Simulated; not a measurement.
# Tb2B4Co6, PBE +U: a self-consistent calculation at fixed positions

Program: an electronic-structure code (development build), plane waves with its own PAW datasets. The cell matches entry 1510624 of the Crystallography Open Database, at 0.982 times its volume per atom.

## Input

Lengths are in Å, energies in eV and positions fractional. Keys for the starting density, mixing and convergence are left out.

```yaml
crystal:
  lattice:
    - [2.50896954, 4.34566646, 0.0]
    - [-2.50896954, 4.34566646, 2.9920754]
    - [5.01793908, 0.0, 2.9920754]
  atoms:
    - { symbol: Tb, position: [0.0, 0.0, 0.0], spin: 6.0 }
    - { symbol: Tb, position: [0.5, 0.5, 0.5], spin: -6.0 }
    - { symbol: B, position: [0.0, 0.6667, 0.3333], spin: 0.0 }
    - { symbol: B, position: [0.5, 0.1667, 0.8333], spin: 0.0 }
    - { symbol: B, position: [0.49995, 0.83335, 0.16665], spin: 0.0 }
    - { symbol: B, position: [0.99995, 0.33335, 0.66665], spin: 0.0 }
    - { symbol: Co, position: [0.0, 0.0, 0.5], spin: 3.0 }
    - { symbol: Co, position: [0.5, 0.5, 0.0], spin: -3.0 }
    - { symbol: Co, position: [0.25, 0.25, 0.25], spin: 3.0 }
    - { symbol: Co, position: [0.75, 0.75, 0.75], spin: -3.0 }
    - { symbol: Co, position: [0.0, 0.5, 0.0], spin: 3.0 }
    - { symbol: Co, position: [0.5, 0.0, 0.5], spin: -3.0 }
kpoints:
  mp_grid: { grid: [5, 4, 4], shift: [0.5, 0.5, 0.5] }
magnetization:
  spin_polarized: true
scf:
  occupations: { method: gaussian, width: 0.0328 }
hamiltonian:
  pseudopotentials: { kind: paw }
  xc: pbe
  hubbard:
    projectors: all-electron-ortho-atomic
    sites:
      - { species: Co, l: d, u_eff: 5.06 }
      - { species: Tb, l: f, u_eff: 5.26 }
basis:
  ecutwfc: 420
```

## Result

- Free energy: -51251.4698 eV per cell, -4270.9558 eV per atom (its zero depends on the PAW datasets)
- Energy extrapolated to zero smearing: -51251.4692 eV per cell
- Valence electrons: 152
- k-points at the start of the run: 40
- Spin: collinear
- Total spin moment of the cell: about 10.4 μB

Electrons near each atom are the smooth valence density's integral over a sphere (radii in Å: Tb 1.40, B 1.15, Co 1.39). The spheres may overlap, only waves up to 11 Å⁻¹ are summed, and the values aren't ionic charges. The spin moments are the program's own, from other spheres that don't overlap.

| Atom | Electrons | Spin moment, μB |
|---|---|---|
| Tb 1 | 16.83 | 6.14 |
| Tb 2 | 16.83 | 6.14 |
| B 3 | 3.06 | 0.03 |
| B 4 | 3.06 | 0.03 |
| B 5 | 3.06 | 0.03 |
| B 6 | 3.06 | 0.03 |
| Co 7 | 17.38 | 1.47 |
| Co 8 | 17.38 | 1.47 |
| Co 9 | 17.40 | -1.37 |
| Co 10 | 17.40 | -1.37 |
| Co 11 | 17.40 | -1.35 |
| Co 12 | 17.40 | -1.35 |

Long-wave Fourier components of the smooth valence density, as its integral over the cell times exp(-iG·r), in electrons:

| h k l | d, Å | Re | Im |
|---|---|---|---|
| 1 1 0 | 4.346 | -4.35 | 0.00 |
| 0 1 -1 | 4.346 | -4.29 | 0.00 |
| 1 0 1 | 4.346 | -4.28 | 0.00 |
| 0 1 1 | 2.992 | -47.1 | 0.00 |
| 1 2 -1 | 2.509 | 0.53 | 0.00 |
| 2 1 1 | 2.509 | 0.53 | 0.00 |
| 1 -1 2 | 2.509 | 0.59 | 0.00 |
| 1 0 -1 | 2.464 | 39.9 | 0.00 |
| 1 2 1 | 2.464 | 39.9 | 0.00 |
| 0 0 2 | 2.464 | 39.8 | 0.00 |
| 0 2 0 | 2.464 | 39.8 | 0.00 |
| 1 1 2 | 2.464 | 39.8 | 0.00 |
| 1 -1 0 | 2.464 | 39.8 | 0.00 |
| 2 2 0 | 2.173 | 76.8 | 0.00 |

This state isn't known to be the ground state. An open f shell has many self-consistent states, and a run often ends in a higher one.
